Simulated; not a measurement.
# Ge2Sm6C2, r2SCAN: a self-consistent calculation at fixed positions

Program: an electronic-structure code (development build), plane waves with its own PAW datasets. The cell is a known structure type with other elements put in, then strained and with its atoms displaced. It was generated, and needn't be a real material.

## Input

Lengths are in Å, energies in eV and positions fractional. Keys for the starting density, mixing and convergence are left out.

```yaml
crystal:
  lattice:
    - [0.102334, 6.439242, -0.014701]
    - [6.455951, 0.102334, -0.04416]
    - [3.312254, 3.281812, -4.770651]
  atoms:
    - { symbol: Ge, position: [0.731179, 0.246078, 0.525283] }
    - { symbol: Ge, position: [0.257016, 0.732366, 0.504701] }
    - { symbol: Sm, position: [0.714296, 0.204627, 0.992251] }
    - { symbol: Sm, position: [0.207849, 0.298206, 0.996432] }
    - { symbol: Sm, position: [0.30022, 0.819012, 0.980387] }
    - { symbol: Sm, position: [0.788324, 0.686952, 0.013357] }
    - { symbol: C, position: [0.991908, 0.996151, 0.020497] }
    - { symbol: C, position: [0.511519, 0.512493, 0.006712] }
    - { symbol: Sm, position: [0.255601, 0.251232, 0.480433] }
    - { symbol: Sm, position: [0.781823, 0.746441, 0.501689] }
kpoints:
  mp_grid: { grid: [4, 4, 4], shift: [0.5, 0.0, 0.0] }
magnetization:
  spin_polarized: false
scf:
  occupations: { method: fermi_dirac }
  lower_state_search: standard
hamiltonian:
  pseudopotentials: { kind: paw }
  xc: r2scan
basis:
  ecutwfc: 500
```

## Result

- Free energy: -58630.8820 eV per cell, -5863.0882 eV per atom (its zero depends on the PAW datasets)
- Energy extrapolated to zero smearing: -58630.4669 eV per cell
- Valence electrons: 132
- k-points at the start of the run: 32
- Spin: not polarised

Electrons near each atom are the smooth valence density's integral over a sphere (radii in Å: Ge 1.40, Sm 1.40, C 1.06). The spheres may overlap, only waves up to 11 Å⁻¹ are summed, and the values aren't ionic charges.

| Atom | Electrons |
|---|---|
| Ge 1 | 13.11 |
| Ge 2 | 13.07 |
| Sm 3 | 14.06 |
| Sm 4 | 13.98 |
| Sm 5 | 14.08 |
| Sm 6 | 14.05 |
| C 7 | 4.03 |
| C 8 | 4.05 |
| Sm 9 | 13.96 |
| Sm 10 | 13.96 |

Long-wave Fourier components of the smooth valence density, as its integral over the cell times exp(-iG·r), in electrons:

| h k l | d, Å | Re | Im |
|---|---|---|---|
| 0 1 1 | 5.369 | 2.00 | -0.13 |
| 1 0 1 | 5.336 | -1.55 | -0.03 |
| 1 0 0 | 5.315 | -0.34 | 0.52 |
| 0 1 0 | 5.301 | -1.22 | -0.77 |
| 0 0 1 | 4.741 | 7.22 | 1.64 |
| 1 1 1 | 4.631 | 2.58 | -3.77 |
| 1 -1 0 | 4.487 | 2.56 | -3.42 |
| 1 1 2 | 3.334 | 4.50 | -2.10 |
| 1 1 0 | 3.292 | 3.67 | 1.10 |
| 1 -1 -1 | 3.269 | 4.46 | 6.25 |
| 1 -1 1 | 3.248 | 3.75 | -4.80 |
| 0 2 1 | 3.227 | 14.9 | 1.31 |
| 2 0 1 | 3.218 | 11.5 | -4.01 |
| 0 1 2 | 2.854 | -0.68 | 0.94 |

This state isn't known to be the ground state.
